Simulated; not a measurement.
# VZn7Se8, PBE: a self-consistent calculation at fixed positions

Program: an electronic-structure code (development build), plane waves with its own PAW datasets. The cell is a crystal's, with a point defect. It was generated, and needn't be a real material.

## Input

Lengths are in Å, energies in eV and positions fractional. Keys for the starting density, mixing and convergence are left out.

```yaml
crystal:
  lattice:
    - [0.0, 5.73816096, 5.73816096]
    - [5.73816096, 0.0, 5.73816096]
    - [5.73816096, 5.73816096, 0.0]
  atoms:
    - { symbol: V, position: [0.0, 0.0, 0.0], spin: 3.0 }
    - { symbol: Zn, position: [0.0, 0.0, 0.5] }
    - { symbol: Zn, position: [0.0, 0.5, 0.0] }
    - { symbol: Zn, position: [0.0, 0.5, 0.5] }
    - { symbol: Zn, position: [0.5, 0.0, 0.0] }
    - { symbol: Zn, position: [0.5, 0.0, 0.5] }
    - { symbol: Zn, position: [0.5, 0.5, 0.0] }
    - { symbol: Zn, position: [0.5, 0.5, 0.5] }
    - { symbol: Se, position: [0.129570204, 0.129570204, 0.129570204] }
    - { symbol: Se, position: [0.129570204, 0.129570204, 0.611289389] }
    - { symbol: Se, position: [0.129570204, 0.611289389, 0.129570204] }
    - { symbol: Se, position: [0.125, 0.625, 0.625] }
    - { symbol: Se, position: [0.611289389, 0.129570204, 0.129570204] }
    - { symbol: Se, position: [0.625, 0.125, 0.625] }
    - { symbol: Se, position: [0.625, 0.625, 0.125] }
    - { symbol: Se, position: [0.625, 0.625, 0.625] }
kpoints:
  mp_grid: { grid: [3, 3, 3], shift: [0.0, 0.0, 0.0] }
magnetization:
  spin_polarized: true
scf:
  occupations: { method: fermi_dirac, width: 0.0613 }
hamiltonian:
  pseudopotentials: { kind: paw }
  xc: pbe
basis:
  ecutwfc: 420
```

## Result

- Free energy: -69908.1543 eV per cell, -4369.2596 eV per atom (its zero depends on the PAW datasets)
- Energy extrapolated to zero smearing: -69908.1292 eV per cell
- Valence electrons: 225
- k-points at the start of the run: 4
- Spin: collinear

Electrons near each atom are the smooth valence density's integral over a sphere (radii in Å: V 1.40, Zn 1.40, Se 1.40). The spheres may overlap, only waves up to 11 Å⁻¹ are summed, and the values aren't ionic charges. The spin moments are the program's own, from other spheres that don't overlap.

| Atom | Electrons | Spin moment, μB |
|---|---|---|
| V 1 | 11.90 | 2.38 |
| Zn 2 | 11.28 | 0.01 |
| Zn 3 | 11.28 | 0.01 |
| Zn 4 | 11.28 | 0.01 |
| Zn 5 | 11.28 | 0.01 |
| Zn 6 | 11.28 | 0.01 |
| Zn 7 | 11.28 | 0.01 |
| Zn 8 | 11.27 | 0.00 |
| Se 9 | 15.14 | -0.03 |
| Se 10 | 15.14 | -0.03 |
| Se 11 | 15.14 | -0.03 |
| Se 12 | 15.10 | 0.00 |
| Se 13 | 15.14 | -0.03 |
| Se 14 | 15.10 | 0.00 |
| Se 15 | 15.10 | 0.00 |
| Se 16 | 15.10 | 0.00 |

Long-wave Fourier components of the smooth valence density, as its integral over the cell times exp(-iG·r), in electrons:

| h k l | d, Å | Re | Im |
|---|---|---|---|
| 0 0 1 | 6.626 | -1.09 | -1.82 |
| 0 1 0 | 6.626 | -1.09 | -1.82 |
| 1 0 0 | 6.626 | -1.09 | -1.82 |
| 1 1 1 | 6.626 | -1.09 | 1.82 |
| 0 1 1 | 5.738 | -2.69 | 0.00 |
| 1 0 1 | 5.738 | -2.69 | 0.00 |
| 1 1 0 | 5.738 | -2.69 | 0.00 |
| 0 1 -1 | 4.058 | 0.47 | 0.00 |
| 1 0 -1 | 4.058 | 0.47 | 0.00 |
| 1 1 2 | 4.058 | 0.47 | 0.00 |
| 1 -1 0 | 4.058 | 0.47 | 0.00 |
| 1 2 1 | 4.058 | 0.47 | 0.00 |
| 2 1 1 | 4.058 | 0.47 | 0.00 |
| 0 1 2 | 3.460 | -0.22 | 0.62 |

This state isn't known to be the ground state.
